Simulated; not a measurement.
# Sb2YbMg2, PBE: a self-consistent calculation at fixed positions

Program: an electronic-structure code (development build), plane waves with its own PAW datasets. The cell is strained, with displaced atoms. It was generated, and needn't be a real material.

## Input

Lengths are in Å, energies in eV and positions fractional. Keys for the starting density, mixing and convergence are left out.

```yaml
crystal:
  lattice:
    - [4.594583, -0.015555, -0.080965]
    - [-2.310762, 4.009725, 0.024097]
    - [-0.131285, -0.030679, 7.730426]
  atoms:
    - { symbol: Sb, position: [0.653408, 0.318364, 0.24335] }
    - { symbol: Sb, position: [0.342799, 0.658613, 0.762853] }
    - { symbol: Yb, position: [0.000992, 0.998709, 0.998259] }
    - { symbol: Mg, position: [0.655984, 0.332674, 0.628908] }
    - { symbol: Mg, position: [0.327859, 0.658085, 0.375834] }
kpoints:
  mp_grid: { grid: [5, 5, 3], shift: [0.0, 0.0, 0.5] }
magnetization:
  spin_polarized: false
scf:
  occupations: { method: cold, width: 0.1259 }
  lower_state_search: "off"
hamiltonian:
  pseudopotentials: { kind: paw }
  xc: pbe
basis:
  ecutwfc: 420
```

## Result

- Free energy: -30614.8828 eV per cell, -6122.9766 eV per atom (its zero depends on the PAW datasets)
- Energy extrapolated to zero smearing: -30614.8828 eV per cell
- Valence electrons: 74
- k-points at the start of the run: 38
- Spin: not polarised

Electrons near each atom are the smooth valence density's integral over a sphere (radii in Å: Sb 1.40, Yb 1.40, Mg 1.40). The spheres may overlap, only waves up to 11 Å⁻¹ are summed, and the values aren't ionic charges.

| Atom | Electrons |
|---|---|
| Sb 1 | 13.27 |
| Sb 2 | 13.28 |
| Yb 3 | 22.00 |
| Mg 4 | 8.89 |
| Mg 5 | 8.88 |

Long-wave Fourier components of the smooth valence density, as its integral over the cell times exp(-iG·r), in electrons:

| h k l | d, Å | Re | Im |
|---|---|---|---|
| 0 0 1 | 7.727 | 11.0 | 0.40 |
| 0 1 0 | 4.002 | 0.14 | -0.85 |
| 1 -1 0 | 3.995 | 1.59 | 0.18 |
| 1 0 0 | 3.971 | -1.49 | -0.67 |
| 0 0 2 | 3.863 | -2.99 | 1.26 |
| 1 -1 -1 | 3.587 | 31.0 | -1.36 |
| 1 0 -1 | 3.582 | 15.2 | 0.10 |
| 0 1 -1 | 3.566 | 31.5 | 1.37 |
| 0 1 1 | 3.542 | 14.4 | -0.42 |
| 1 -1 1 | 3.512 | 13.9 | 1.52 |
| 1 0 1 | 3.484 | 29.9 | -0.18 |
| 1 0 -2 | 2.818 | 12.0 | -1.00 |
| 1 -1 -2 | 2.814 | 37.5 | -0.14 |
| 0 1 -2 | 2.791 | 37.2 | 1.55 |

This state isn't known to be the ground state.
